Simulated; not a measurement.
# H4Yb2, r2SCAN: a self-consistent calculation at fixed positions

Program: an electronic-structure code (development build), plane waves with its own PAW datasets. The cell matches entry 1538847 of the Crystallography Open Database, at 0.987 times its volume per atom.

## Input

Lengths are in Å, energies in eV and positions fractional. Keys for the starting density, mixing and convergence are left out.

```yaml
crystal:
  lattice:
    - [2.614934, 5.229868, 2.614934]
    - [2.614934, 0.0, 2.614934]
    - [-2.614934, 0.0, 2.614934]
  atoms:
    - { symbol: H, position: [0.25, 0.25, 0.0] }
    - { symbol: H, position: [0.75, 0.25, 0.5] }
    - { symbol: H, position: [0.25, 0.75, 0.5] }
    - { symbol: H, position: [0.75, 0.75, 0.0] }
    - { symbol: Yb, position: [0.0, 0.0, 0.0], spin: 1.0 }
    - { symbol: Yb, position: [0.5, 0.0, 0.5], spin: 1.0 }
kpoints:
  mp_grid: { grid: [4, 6, 5], shift: [0.5, 0.5, 0.5] }
magnetization:
  spin_polarized: true
scf:
  occupations: { method: fermi_dirac }
hamiltonian:
  pseudopotentials: { kind: paw }
  xc: r2scan
basis:
  ecutwfc: 500
```

## Result

- Free energy: -27679.8187 eV per cell, -4613.3031 eV per atom (its zero depends on the PAW datasets)
- Energy extrapolated to zero smearing: -27679.7324 eV per cell
- Valence electrons: 52
- k-points at the start of the run: 36
- Spin: collinear
- Total spin moment of the cell: about 0.5 μB

Electrons near each atom are the smooth valence density's integral over a sphere (radii in Å: H 0.66, Yb 1.40). The spheres may overlap, only waves up to 11 Å⁻¹ are summed, and the values aren't ionic charges. The spin moments are the program's own, from other spheres that don't overlap.

| Atom | Electrons | Spin moment, μB |
|---|---|---|
| H 1 | 0.70 | 0.00 |
| H 2 | 0.70 | 0.00 |
| H 3 | 0.70 | 0.00 |
| H 4 | 0.70 | 0.00 |
| Yb 5 | 22.06 | 0.28 |
| Yb 6 | 22.06 | 0.28 |

Long-wave Fourier components of the smooth valence density, as the integral over the cell of the density times exp(-iG·r), in electrons:

| h k l | d, Å | Re | Im |
|---|---|---|---|
| 1 0 -1 | 3.019 | 33.1 | 0.00 |
| 2 1 0 | 3.019 | 33.1 | 0.00 |
| 0 1 0 | 3.019 | 33.1 | 0.00 |
| 1 0 1 | 3.019 | 33.1 | 0.00 |
| 1 1 1 | 2.615 | 27.3 | 0.00 |
| 2 0 0 | 2.615 | 27.3 | 0.00 |
| 1 1 -1 | 2.615 | 27.3 | 0.00 |
| 0 0 2 | 1.849 | 23.6 | 0.00 |
| 1 -1 -1 | 1.849 | 23.6 | 0.00 |
| 1 -1 1 | 1.849 | 23.6 | 0.00 |
| 2 2 0 | 1.849 | 23.6 | 0.00 |
| 3 1 1 | 1.849 | 23.6 | 0.00 |
| 3 1 -1 | 1.849 | 23.6 | 0.00 |
| 0 1 2 | 1.577 | 17.4 | 0.00 |

This state isn't known to be the ground state.
